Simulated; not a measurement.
# C2Cl5Si3F6, r2SCAN: a self-consistent calculation at fixed positions

Program: an electronic-structure code (development build), plane waves with its own PAW datasets. The cell is a crystal's, with a point defect. It was generated, and needn't be a real material.

## Input

Lengths are in Å, energies in eV and positions fractional. Keys for the starting density, mixing and convergence are left out.

```yaml
crystal:
  lattice:
    - [5.754432, 4.596247, -0.062075]
    - [5.782867, -4.631534, 0.116925]
    - [0.263493, 0.117763, -6.068442]
  atoms:
    - { symbol: C, position: [0.352354, 0.354157, 0.22776] }
    - { symbol: C, position: [0.658154, 0.646368, 0.753638] }
    - { symbol: Cl, position: [0.299008, 0.951356, 0.193225] }
    - { symbol: Cl, position: [0.051624, 0.690798, 0.810633] }
    - { symbol: Cl, position: [0.703612, 0.049929, 0.814768] }
    - { symbol: Si, position: [0.94515, 0.309276, 0.187728] }
    - { symbol: F, position: [0.361375, 0.368354, 0.025128] }
    - { symbol: F, position: [0.637191, 0.622373, 0.972992] }
    - { symbol: Cl, position: [0.172962, 0.174394, 0.646302] }
    - { symbol: Cl, position: [0.823608, 0.828042, 0.354312] }
    - { symbol: Si, position: [0.190361, 0.190477, 0.318476] }
    - { symbol: Si, position: [0.811897, 0.822875, 0.683982] }
    - { symbol: F, position: [0.518576, 0.299826, 0.330991] }
    - { symbol: F, position: [0.696288, 0.489555, 0.671319] }
    - { symbol: F, position: [0.479515, 0.712228, 0.683339] }
    - { symbol: F, position: [0.293602, 0.538472, 0.32364] }
kpoints:
  mp_grid: { grid: [3, 3, 3], shift: [0.0, 0.5, 0.5] }
magnetization:
  spin_polarized: false
scf:
  occupations: { method: gaussian, width: 0.038 }
  lower_state_search: "off"
hamiltonian:
  pseudopotentials: { kind: paw }
  xc: r2scan
basis:
  ecutwfc: 500
```

## Result

- Free energy: -12695.6344 eV per cell, -793.4771 eV per atom (its zero depends on the PAW datasets)
- Energy extrapolated to zero smearing: -12695.6284 eV per cell
- Valence electrons: 97
- k-points at the start of the run: 14
- Spin: not polarised

Electrons near each atom are the smooth valence density's integral over a sphere (radii in Å: C 1.06, Cl 1.28, Si 1.40, F 0.96). The spheres may overlap, only waves up to 11 Å⁻¹ are summed, and the values aren't ionic charges.

| Atom | Electrons |
|---|---|
| C 1 | 5.61 |
| C 2 | 5.94 |
| Cl 3 | 6.39 |
| Cl 4 | 6.32 |
| Cl 5 | 6.43 |
| Si 6 | 3.13 |
| F 7 | 7.00 |
| F 8 | 6.89 |
| Cl 9 | 6.34 |
| Cl 10 | 6.33 |
| Si 11 | 4.87 |
| Si 12 | 4.91 |
| F 13 | 6.84 |
| F 14 | 7.02 |
| F 15 | 6.86 |
| F 16 | 6.78 |

Long-wave Fourier components of the smooth valence density, as its integral over the cell times exp(-iG·r), in electrons:

| h k l | d, Å | Re | Im |
|---|---|---|---|
| 0 1 0 | 7.229 | -13.8 | 3.73 |
| 1 0 0 | 7.175 | -16.9 | -1.07 |
| 0 0 1 | 6.066 | -0.35 | 2.92 |
| 1 1 0 | 5.764 | -2.96 | 2.53 |
| 1 0 1 | 4.762 | -22.0 | 2.01 |
| 0 1 -1 | 4.661 | 12.4 | 1.29 |
| 0 1 1 | 4.633 | -17.8 | -0.36 |
| 1 -1 0 | 4.611 | 26.0 | -2.08 |
| 1 0 -1 | 4.513 | 15.8 | -2.70 |
| 1 1 1 | 4.262 | 13.9 | 0.40 |
| 1 1 -1 | 4.100 | -16.9 | 2.15 |
| 1 -1 1 | 3.742 | -2.10 | -1.49 |
| 0 2 0 | 3.615 | -5.03 | -2.93 |
| 1 -1 -1 | 3.604 | 2.63 | 0.03 |

This state isn't known to be the ground state.
